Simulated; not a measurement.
# Zn2Pd2, r2SCAN +U: a self-consistent calculation at fixed positions

Program: an electronic-structure code (development build), plane waves with its own PAW datasets. The cell matches entry 1538775 of the Crystallography Open Database, at 0.978 times its volume per atom.

## Input

Lengths are in Å, energies in eV and positions fractional. Keys for the starting density, mixing and convergence are left out.

```yaml
crystal:
  lattice:
    - [4.0696993, 0.0, 0.0]
    - [0.0, 4.0696993, 0.0]
    - [0.0, 0.0, 3.32127168]
  atoms:
    - { symbol: Zn, position: [0.0, 0.5, 0.5] }
    - { symbol: Zn, position: [0.5, 0.0, 0.5] }
    - { symbol: Pd, position: [0.0, 0.0, 0.0] }
    - { symbol: Pd, position: [0.5, 0.5, 0.0] }
kpoints:
  mp_grid: { grid: [5, 5, 5], shift: [0.5, 0.5, 0.5] }
magnetization:
  spin_polarized: false
scf:
  occupations: { method: fermi_dirac }
  lower_state_search: "off"
hamiltonian:
  pseudopotentials: { kind: paw }
  xc: r2scan
  hubbard: { projectors: atomic, sites: [{ species: Pd, l: d, u_eff: 3.27 }] }
basis:
  ecutwfc: 500
```

## Result

- Free energy: -20624.4637 eV per cell, -5156.1159 eV per atom (its zero depends on the PAW datasets)
- Energy extrapolated to zero smearing: -20624.4443 eV per cell
- Valence electrons: 60
- k-points at the start of the run: 18
- Spin: not polarised

Electrons near each atom are the smooth valence density's integral over a sphere (radii in Å: Zn 1.40, Pd 1.40). The spheres may overlap, only waves up to 11 Å⁻¹ are summed, and the values aren't ionic charges.

| Atom | Electrons |
|---|---|
| Zn 1 | 11.46 |
| Zn 2 | 11.46 |
| Pd 3 | 17.54 |
| Pd 4 | 17.54 |

Eigenvalues of the Hubbard occupation matrices (for one spin):

- Pd 3 4d: 0.97 0.98 0.98 0.98 0.99
- Pd 4 4d: 0.97 0.98 0.98 0.98 0.99

Long-wave Fourier components of the smooth valence density, as its integral over the cell times exp(-iG·r), in electrons:

| h k l | d, Å | Re | Im |
|---|---|---|---|
| 0 0 1 | 3.321 | 7.46 | 0.00 |
| 1 1 0 | 2.878 | 6.14 | 0.00 |
| 1 -1 0 | 2.878 | 6.14 | 0.00 |
| 1 1 1 | 2.175 | 30.3 | 0.00 |
| 1 1 -1 | 2.175 | 30.3 | 0.00 |
| 1 -1 1 | 2.175 | 30.3 | 0.00 |
| 1 -1 -1 | 2.175 | 30.3 | 0.00 |
| 0 2 0 | 2.035 | 28.2 | 0.00 |
| 2 0 0 | 2.035 | 28.2 | 0.00 |
| 0 2 1 | 1.735 | 0.33 | 0.00 |
| 0 2 -1 | 1.735 | 0.33 | 0.00 |
| 2 0 1 | 1.735 | 0.33 | 0.00 |
| 2 0 -1 | 1.735 | 0.33 | 0.00 |
| 0 0 2 | 1.661 | 21.5 | 0.00 |

This state isn't known to be the ground state.
